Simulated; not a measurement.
# Ba2I2F2, a composed functional: a self-consistent calculation at fixed positions

Program: an electronic-structure code (development build), plane waves with its own PAW datasets. The cell is strained, with displaced atoms. It was generated, and needn't be a real material.

## Input

Lengths are in Å, energies in eV and positions fractional. Keys for the starting density, mixing and convergence are left out.

```yaml
crystal:
  lattice:
    - [4.59653, 0.040515, -0.038161]
    - [0.040515, 4.600547, -0.025003]
    - [-0.065285, -0.042775, 8.081044]
  atoms:
    - { symbol: Ba, position: [0.228622, 0.263904, 0.173932] }
    - { symbol: Ba, position: [0.713708, 0.715262, 0.832227] }
    - { symbol: I, position: [0.265705, 0.257028, 0.663412] }
    - { symbol: I, position: [0.7774, 0.788675, 0.344073] }
    - { symbol: F, position: [0.728436, 0.247078, 9.0e-05] }
    - { symbol: F, position: [0.253764, 0.779756, 0.016123] }
kpoints:
  mp_grid: { grid: [4, 4, 3], shift: [0.5, 0.5, 0.0] }
magnetization:
  spin_polarized: false
scf:
  occupations: { method: methfessel_paxton, width: 0.0543 }
  lower_state_search: "off"
hamiltonian:
  pseudopotentials: { kind: paw }
  xc: { exchange: rpw86, correlation: pbe }
basis:
  ecutwfc: 420
```

## Result

- Free energy: -28784.2877 eV per cell, -4797.3813 eV per atom (its zero depends on the PAW datasets)
- Energy extrapolated to zero smearing: -28784.2877 eV per cell
- Valence electrons: 68
- k-points at the start of the run: 24
- Spin: not polarised

Electrons near each atom are the smooth valence density's integral over a sphere (radii in Å: Ba 1.40, I 1.40, F 0.96). The spheres may overlap, only waves up to 11 Å⁻¹ are summed, and the values aren't ionic charges.

| Atom | Electrons |
|---|---|
| Ba 1 | 7.35 |
| Ba 2 | 7.35 |
| I 3 | 15.17 |
| I 4 | 15.17 |
| F 5 | 6.70 |
| F 6 | 6.70 |

Long-wave Fourier components of the smooth valence density, as the integral over the cell of the density times exp(-iG·r), in electrons:

| h k l | d, Å | Re | Im |
|---|---|---|---|
| 0 0 1 | 8.080 | 4.65 | -0.47 |
| 0 1 0 | 4.600 | 2.14 | -0.60 |
| 1 0 0 | 4.596 | -0.60 | -0.29 |
| 0 0 2 | 4.040 | -4.00 | -0.54 |
| 1 0 -1 | 4.023 | -13.1 | 4.16 |
| 0 1 -1 | 4.016 | -13.3 | 3.36 |
| 0 1 1 | 3.979 | 11.5 | -3.98 |
| 1 0 1 | 3.967 | 9.48 | -4.77 |
| 1 1 0 | 3.280 | -17.0 | 3.74 |
| 1 -1 0 | 3.223 | 17.7 | -0.54 |
| 1 1 -1 | 3.059 | 15.0 | -3.12 |
| 1 0 -2 | 3.059 | 24.5 | -0.25 |
| 0 1 -2 | 3.051 | 24.1 | -1.04 |
| 0 1 2 | 3.020 | -21.9 | 3.12 |

This state isn't known to be the ground state.
